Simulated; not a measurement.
# Sr2F2Bi2S4, r2SCANh: a self-consistent calculation at fixed positions

Program: an electronic-structure code (development build), plane waves with its own PAW datasets. The cell is a crystal's, with a point defect. It was generated, and needn't be a real material.

## Input

Lengths are in Å, energies in eV and positions fractional. Keys for the starting density, mixing and convergence are left out.

```yaml
crystal:
  lattice:
    - [4.044073, 0.029009, 0.054513]
    - [0.029009, 4.028632, 0.03523]
    - [0.184614, 0.119311, 13.272133]
  atoms:
    - { symbol: Sr, position: [0.260661, 0.252374, 0.097356] }
    - { symbol: Sr, position: [0.761338, 0.742245, 0.902465] }
    - { symbol: F, position: [0.73796, 0.229714, 0.001932] }
    - { symbol: F, position: [0.249807, 0.738492, 0.993396] }
    - { symbol: Bi, position: [0.272137, 0.239973, 0.629056] }
    - { symbol: Bi, position: [0.736392, 0.747171, 0.364719] }
    - { symbol: S, position: [0.259747, 0.230539, 0.378397] }
    - { symbol: S, position: [0.749314, 0.746513, 0.622301] }
    - { symbol: S, position: [0.250111, 0.237098, 0.813003] }
    - { symbol: S, position: [0.742686, 0.749661, 0.191004] }
kpoints:
  mp_grid: { grid: [3, 3, 1], shift: [0, 0, 0] }
magnetization:
  spin_polarized: false
scf:
  occupations: { method: cold, width: 0.1161 }
hamiltonian:
  pseudopotentials: { kind: paw }
  xc: r2scanh
basis:
  ecutwfc: 500
```

## Result

The hybrid ran on the mesh above. Its free energy and density were then corrected to a 5×5×2 mesh, by adding the change that an r2SCAN run showed between the two meshes.

- Free energy: -37185.7061 eV per cell, -3718.5706 eV per atom (its zero depends on the PAW datasets)
- Valence electrons: 88
- k-points at the start of the run: 5
- Spin: not polarised

Electrons near each atom are the smooth valence density's integral over a sphere (radii in Å: Sr 1.40, F 0.96, Bi 1.40, S 1.32). The spheres may overlap, only waves up to 11 Å⁻¹ are summed, and the values aren't ionic charges.

| Atom | Electrons |
|---|---|
| Sr 1 | 8.08 |
| Sr 2 | 8.10 |
| F 3 | 6.80 |
| F 4 | 6.80 |
| Bi 5 | 12.68 |
| Bi 6 | 12.77 |
| S 7 | 5.29 |
| S 8 | 5.29 |
| S 9 | 5.43 |
| S 10 | 5.52 |

Long-wave Fourier components of the smooth valence density, as the integral over the cell of the density times exp(-iG·r), in electrons:

| h k l | d, Å | Re | Im |
|---|---|---|---|
| 0 0 1 | 13.267 | 6.01 | -0.17 |
| 0 0 2 | 6.633 | 9.58 | 0.55 |
| 0 0 3 | 4.422 | 23.7 | 1.80 |
| 1 0 0 | 4.043 | -3.13 | 0.06 |
| 0 1 0 | 4.028 | 1.11 | 0.10 |
| 1 0 1 | 3.897 | 10.8 | 0.57 |
| 0 1 1 | 3.873 | 8.60 | 0.54 |
| 1 0 -1 | 3.838 | -8.42 | -0.30 |
| 0 1 -1 | 3.836 | -9.40 | -0.15 |
| 1 0 2 | 3.495 | -16.3 | 0.28 |
| 0 1 2 | 3.470 | -17.5 | -1.11 |
| 0 1 -2 | 3.417 | 17.4 | -0.54 |
| 1 0 -2 | 3.411 | 15.8 | -1.92 |
| 0 0 4 | 3.317 | -19.0 | -0.63 |

This state isn't known to be the ground state.
